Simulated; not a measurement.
# PbO6Li8, a composed functional: a self-consistent calculation at fixed positions

Program: an electronic-structure code (development build), plane waves with its own PAW datasets. The cell is strained, with displaced atoms. It was generated, and needn't be a real material.

## Input

Lengths are in Å, energies in eV and positions fractional. Keys for the starting density, mixing and convergence are left out.

```yaml
crystal:
  lattice:
    - [5.395394, 0.049085, -0.013407]
    - [-2.655188, 4.831607, 0.02385]
    - [-0.040941, -3.21882, 5.211836]
  atoms:
    - { symbol: Pb, position: [0.966103, 0.947113, 0.995227] }
    - { symbol: O, position: [0.396169, 0.150727, 0.204595] }
    - { symbol: O, position: [0.072726, 0.495112, 0.254165] }
    - { symbol: O, position: [0.704822, 0.806671, 0.234141] }
    - { symbol: O, position: [0.604586, 0.787767, 0.728974] }
    - { symbol: O, position: [0.941952, 0.528174, 0.76612] }
    - { symbol: O, position: [0.230219, 0.157102, 0.758825] }
    - { symbol: Li, position: [0.3646, 0.695353, 0.039792] }
    - { symbol: Li, position: [0.679114, 0.305233, 0.937813] }
    - { symbol: Li, position: [0.494813, 0.588649, 0.364008] }
    - { symbol: Li, position: [0.765483, 0.271498, 0.391357] }
    - { symbol: Li, position: [0.082003, 0.878495, 0.357781] }
    - { symbol: Li, position: [0.527117, 0.441658, 0.624231] }
    - { symbol: Li, position: [0.242615, 0.737537, 0.623034] }
    - { symbol: Li, position: [0.921378, 0.163332, 0.67334] }
kpoints:
  mp_grid: { grid: [4, 4, 4], shift: [0.0, 0.0, 0.5] }
magnetization:
  spin_polarized: false
scf:
  occupations: { method: fermi_dirac, width: 0.0949 }
  lower_state_search: "off"
hamiltonian:
  pseudopotentials: { kind: paw }
  xc: { exchange: r2scan, correlation: pbesol }
basis:
  ecutwfc: 500
```

## Result

- Free energy: -17009.5616 eV per cell, -1133.9708 eV per atom (its zero depends on the PAW datasets)
- Energy extrapolated to zero smearing: -17009.5616 eV per cell
- Valence electrons: 74
- k-points at the start of the run: 32
- Spin: not polarised

Electrons near each atom are the smooth valence density's integral over a sphere (radii in Å: Pb 1.40, O 0.95, Li 1.40). The spheres may overlap, only waves up to 11 Å⁻¹ are summed, and the values aren't ionic charges.

| Atom | Electrons |
|---|---|
| Pb 1 | 12.32 |
| O 2 | 5.73 |
| O 3 | 5.68 |
| O 4 | 5.76 |
| O 5 | 5.85 |
| O 6 | 5.83 |
| O 7 | 5.70 |
| Li 8 | 3.40 |
| Li 9 | 2.96 |
| Li 10 | 4.39 |
| Li 11 | 3.65 |
| Li 12 | 3.70 |
| Li 13 | 4.84 |
| Li 14 | 3.80 |
| Li 15 | 4.29 |

Long-wave Fourier components of the smooth valence density, as its integral over the cell times exp(-iG·r), in electrons:

| h k l | d, Å | Re | Im |
|---|---|---|---|
| 0 0 1 | 5.223 | 8.05 | 1.05 |
| 0 1 -1 | 4.628 | 8.72 | 2.13 |
| 1 0 0 | 4.546 | 7.72 | 2.00 |
| 1 -1 0 | 4.494 | 9.57 | -0.51 |
| 0 1 0 | 4.141 | 4.43 | 5.35 |
| 1 0 -1 | 4.065 | 7.75 | -1.56 |
| 1 -1 1 | 4.004 | 7.26 | -0.52 |
| 0 1 -2 | 3.038 | 5.32 | 2.77 |
| 1 0 1 | 3.021 | 5.05 | 3.27 |
| 1 -1 -1 | 3.016 | 5.63 | -4.03 |
| 1 1 -1 | 2.798 | -8.56 | 2.22 |
| 1 -2 1 | 2.754 | -4.69 | -3.15 |
| 2 -1 0 | 2.697 | -10.5 | -0.41 |
| 0 1 1 | 2.642 | 8.06 | 0.28 |

This state isn't known to be the ground state.
